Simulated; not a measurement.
# GeCo, HSE06 with spin-orbit coupling: a self-consistent calculation at fixed positions

Program: an electronic-structure code (development build), plane waves with its own PAW datasets. The cell is a known structure type with other elements put in, then strained and with its atoms displaced. It was generated, and needn't be a real material.

## Input

Lengths are in Å, energies in eV and positions fractional. Keys for the starting density, mixing and convergence are left out.

```yaml
crystal:
  lattice:
    - [0.019769, 2.468756, 2.475796]
    - [2.413709, 0.03894, 2.456625]
    - [2.437534, 2.473411, 0.015115]
  atoms:
    - { symbol: Ge, position: [0.498824, 0.517251, 0.463678] }
    - { symbol: Co, position: [0.013724, 0.027598, 0.994393], spin: 3, spin_axis: [0.70192, 0.71225, 0.00435] }
kpoints:
  mp_grid: { grid: [6, 6, 6], shift: [0, 0, 0] }
magnetization:
  noncollinear: true
  spin_orbit: true
scf:
  occupations: { method: fermi_dirac }
hamiltonian:
  pseudopotentials: { kind: paw_fr }
  xc: hse06
basis:
  ecutwfc: 420
```

## Result

- Free energy: -9418.3083 eV per cell, -4709.1541 eV per atom (its zero depends on the PAW datasets)
- Energy extrapolated to zero smearing: -9418.2949 eV per cell
- Valence electrons: 31
- k-points at the start of the run: 216
- Spin: spinor wavefunctions
- Total spin moment of the cell: about (1.4, 0.0, 0.1) μB

Electrons near each atom are the smooth valence density's integral over a sphere (radii in Å: Ge 1.40, Co 1.39). The spheres may overlap, only waves up to 11 Å⁻¹ are summed, and the values aren't ionic charges. The spin moments are the program's own, under a smooth weight round each atom that overlaps its neighbours', so an atom can show some of a neighbour's spin and they needn't add up to the total.

| Atom | Electrons | Spin moment (x, y, z), μB |
|---|---|---|
| Ge 1 | 13.17 | -0.08, 0.00, 0.00 |
| Co 2 | 16.78 | 1.56, 0.01, 0.05 |

Long-wave Fourier components of the smooth valence density, as its integral over the cell times exp(-iG·r), in electrons:

| h k l | d, Å | Re | Im |
|---|---|---|---|
| 1 1 1 | 2.848 | 2.66 | -3.97 |
| 0 0 1 | 2.825 | 3.13 | -1.71 |
| 1 0 0 | 2.817 | 2.84 | -1.14 |
| 0 1 0 | 2.788 | 2.75 | -1.09 |
| 1 1 0 | 2.458 | 19.3 | -3.75 |
| 1 0 1 | 2.451 | 19.3 | 1.39 |
| 0 1 1 | 2.415 | 19.3 | -0.54 |
| 2 1 1 | 1.748 | 14.5 | -1.72 |
| 1 1 2 | 1.736 | 14.3 | 0.67 |
| 1 0 -1 | 1.725 | 14.6 | -2.42 |
| 0 1 -1 | 1.724 | 14.2 | -3.86 |
| 1 2 1 | 1.721 | 14.1 | -3.12 |
| 1 -1 0 | 1.705 | 14.5 | 1.45 |
| 2 1 2 | 1.489 | 1.48 | -3.89 |

This state isn't known to be the ground state.
